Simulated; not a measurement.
# Ni2ISc, a composed functional: a self-consistent calculation at fixed positions

Program: an electronic-structure code (development build), plane waves with its own PAW datasets. The cell is a known structure type with other elements put in, then strained and with its atoms displaced. It was generated, and needn't be a real material.

## Input

Lengths are in Å, energies in eV and positions fractional. Keys for the starting density, mixing and convergence are left out.

```yaml
crystal:
  lattice:
    - [-0.062642, 3.055686, 3.25132]
    - [3.275865, -0.158076, 3.346754]
    - [3.315227, 3.190482, -0.197438]
  atoms:
    - { symbol: Ni, position: [0.281288, 0.279604, 0.168962], spin: 2.0 }
    - { symbol: Ni, position: [0.661296, 0.733957, 0.834783], spin: 2.0 }
    - { symbol: I, position: [0.023684, 0.033667, 0.946524] }
    - { symbol: Sc, position: [0.461225, 0.483231, 0.519642] }
kpoints:
  mp_grid: { grid: [3, 3, 3], shift: [0, 0, 0] }
magnetization:
  spin_polarized: true
scf:
  occupations: { method: fermi_dirac }
hamiltonian:
  pseudopotentials: { kind: paw }
  xc:
    exchange: pbe
    correlation: pbe
    exx: { coeff: 0.309, omega: 0.119 }
basis:
  ecutwfc: 420
```

## Result

The hybrid ran on the mesh above. Its free energy and density were then corrected to a 5×5×5 mesh, by adding the change that a PBE run showed between the two meshes.

- Free energy: -21328.3093 eV per cell, -5332.0773 eV per atom (its zero depends on the PAW datasets)
- Valence electrons: 64
- k-points at the start of the run: 14
- Spin: collinear, with every site's spin moment under 0.01 μB

Electrons near each atom are the smooth valence density's integral over a sphere (radii in Å: Ni 1.38, I 1.40, Sc 1.40). The spheres may overlap, only waves up to 11 Å⁻¹ are summed, and the values aren't ionic charges.

| Atom | Electrons |
|---|---|
| Ni 1 | 17.64 |
| Ni 2 | 17.75 |
| I 3 | 15.13 |
| Sc 4 | 9.43 |

Long-wave Fourier components of the smooth valence density, as its integral over the cell times exp(-iG·r), in electrons:

| h k l | d, Å | Re | Im |
|---|---|---|---|
| 0 0 1 | 3.956 | 19.2 | 4.79 |
| 0 1 0 | 3.900 | -0.08 | -3.14 |
| 1 0 0 | 3.747 | -6.38 | -5.51 |
| 1 1 1 | 3.655 | 4.63 | -1.91 |
| 1 1 0 | 3.386 | -8.19 | -4.93 |
| 0 1 1 | 3.326 | -9.16 | 2.66 |
| 1 0 1 | 3.193 | -10.7 | -2.01 |
| 0 1 -1 | 2.433 | 31.1 | -3.71 |
| 1 0 -1 | 2.410 | 26.6 | 0.90 |
| 1 2 1 | 2.337 | 35.7 | 1.74 |
| 1 -1 0 | 2.314 | 35.0 | 6.30 |
| 1 1 2 | 2.293 | 32.1 | 5.16 |
| 2 1 1 | 2.226 | 31.8 | 7.32 |
| 1 1 -1 | 2.097 | -17.3 | -9.20 |

This state isn't known to be the ground state.
